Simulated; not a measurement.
# Er2Cl8, a composed functional: a self-consistent calculation at fixed positions

Program: an electronic-structure code (development build), plane waves with its own PAW datasets. The cell is a known structure type with other elements put in, then strained and with its atoms displaced. It was generated, and needn't be a real material.

## Input

Lengths are in Å, energies in eV and positions fractional. Keys for the starting density, mixing and convergence are left out.

```yaml
crystal:
  lattice:
    - [-4.226803, 4.176013, 3.618544]
    - [4.225472, -4.296079, 3.750108]
    - [4.110366, 4.179642, -3.751583]
  atoms:
    - { symbol: Er, position: [0.01542, 0.998495, 0.003382] }
    - { symbol: Er, position: [0.748371, 0.260008, 0.486229] }
    - { symbol: Cl, position: [0.198405, 0.937543, 0.29169] }
    - { symbol: Cl, position: [0.644119, 0.863625, 0.200975] }
    - { symbol: Cl, position: [0.65697, 0.931594, 0.720826] }
    - { symbol: Cl, position: [0.638289, 0.424092, 0.781486] }
    - { symbol: Cl, position: [0.571806, 0.340775, 0.197916] }
    - { symbol: Cl, position: [0.070131, 0.776969, 0.717142] }
    - { symbol: Cl, position: [0.098406, 0.33921, 0.767746] }
    - { symbol: Cl, position: [0.109302, 0.360413, 0.295408] }
kpoints:
  mp_grid: { grid: [4, 3, 3], shift: [0.0, 0.5, 0.0] }
magnetization:
  spin_polarized: false
scf:
  occupations: { method: fermi_dirac }
  lower_state_search: standard
hamiltonian:
  pseudopotentials: { kind: paw }
  xc: { exchange: r2scan, correlation: pbesol }
basis:
  ecutwfc: 500
```

## Result

- Free energy: -32924.2844 eV per cell, -3292.4284 eV per atom (its zero depends on the PAW datasets)
- Energy extrapolated to zero smearing: -32923.9215 eV per cell
- Valence electrons: 100
- k-points at the start of the run: 19
- Spin: not polarised

Electrons near each atom are the smooth valence density's integral over a sphere (radii in Å: Er 1.40, Cl 1.28). The spheres may overlap, only waves up to 11 Å⁻¹ are summed, and the values aren't ionic charges.

| Atom | Electrons |
|---|---|
| Er 1 | 20.11 |
| Er 2 | 20.00 |
| Cl 3 | 6.28 |
| Cl 4 | 6.19 |
| Cl 5 | 6.20 |
| Cl 6 | 6.18 |
| Cl 7 | 6.24 |
| Cl 8 | 6.28 |
| Cl 9 | 6.23 |
| Cl 10 | 6.24 |

Long-wave Fourier components of the smooth valence density, as its integral over the cell times exp(-iG·r), in electrons:

| h k l | d, Å | Re | Im |
|---|---|---|---|
| 1 -1 0 | 5.982 | 0.50 | -3.21 |
| 0 0 1 | 5.818 | 0.11 | -1.44 |
| 0 1 -1 | 5.614 | 22.0 | 21.2 |
| 1 0 -1 | 5.522 | 17.5 | -20.6 |
| 0 1 0 | 5.516 | 17.9 | -20.6 |
| 1 0 0 | 5.438 | 18.9 | 18.2 |
| 1 -1 1 | 4.175 | 34.3 | -1.78 |
| 1 -1 -1 | 4.167 | 35.2 | -0.42 |
| 1 1 -1 | 3.683 | 5.15 | 0.65 |
| 1 -2 1 | 3.399 | 7.94 | 8.82 |
| 1 -2 0 | 3.375 | 13.7 | -12.5 |
| 0 1 -2 | 3.339 | 7.44 | -9.63 |
| 2 -1 -1 | 3.338 | 13.3 | 11.9 |
| 2 -1 0 | 3.321 | 11.9 | -13.7 |

This state isn't known to be the ground state.
